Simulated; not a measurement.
# FeCl2, r2SCANh: a self-consistent calculation at fixed positions

Program: an electronic-structure code (development build), plane waves with its own PAW datasets. The cell is a known structure type with other elements put in, at an estimated volume. It was generated, and needn't be a real material.

## Input

Lengths are in Å, energies in eV and positions fractional. Keys for the starting density, mixing and convergence are left out.

```yaml
crystal:
  lattice:
    - [1.785667, -3.092862, 0.0]
    - [-1.785667, 1.030951, 5.854812]
    - [-1.785667, -3.092862, 0.0]
  atoms:
    - { symbol: Fe, position: [0.0, 0.0, 0.0], spin: 4.0 }
    - { symbol: Cl, position: [0.5, 0.75, 0.75] }
    - { symbol: Cl, position: [0.5, 0.25, 0.25] }
kpoints:
  mp_grid: { grid: [4, 2, 4], shift: [0, 0, 0] }
magnetization:
  spin_polarized: true
scf:
  occupations: { method: gaussian, width: 0.088 }
hamiltonian:
  pseudopotentials: { kind: paw }
  xc: r2scanh
basis:
  ecutwfc: 500
```

## Result

The hybrid ran on the mesh above. Its free energy and density were then corrected to a 6×3×6 mesh, by adding the change that an r2SCAN run showed between the two meshes.

- Free energy: -6655.5924 eV per cell, -2218.5308 eV per atom (its zero depends on the PAW datasets)
- Valence electrons: 30
- k-points at the start of the run: 14
- Spin: collinear
- Total spin moment of the cell: about 4.0 μB

Electrons near each atom are the smooth valence density's integral over a sphere (radii in Å: Fe 1.40, Cl 1.28). The spheres may overlap, only waves up to 11 Å⁻¹ are summed, and the values aren't ionic charges. The spin moments are the program's own, from other spheres that don't overlap.

| Atom | Electrons | Spin moment, μB |
|---|---|---|
| Fe 1 | 14.94 | 3.64 |
| Cl 2 | 6.26 | 0.11 |
| Cl 3 | 6.26 | 0.11 |

Long-wave Fourier components of the smooth valence density, as its integral over the cell times exp(-iG·r), in electrons:

| h k l | d, Å | Re | Im |
|---|---|---|---|
| 0 1 0 | 5.855 | 14.2 | 0.00 |
| 1 0 1 | 3.046 | 11.3 | 0.00 |
| 0 0 1 | 3.046 | 11.3 | 0.00 |
| 1 -1 0 | 3.046 | 11.3 | 0.00 |
| 0 2 0 | 2.927 | 4.44 | 0.00 |
| 0 1 1 | 2.917 | 4.32 | 0.00 |
| 1 -1 1 | 2.917 | 4.32 | 0.00 |
| 1 0 0 | 2.917 | 4.42 | 0.00 |
| 1 1 1 | 2.529 | 15.5 | 0.00 |
| 0 1 -1 | 2.529 | 15.5 | 0.00 |
| 1 -2 0 | 2.529 | 15.3 | 0.00 |
| 0 2 1 | 2.321 | 9.46 | 0.00 |
| 1 -2 1 | 2.321 | 9.46 | 0.00 |
| 1 1 0 | 2.321 | 9.63 | 0.00 |

This state isn't known to be the ground state.
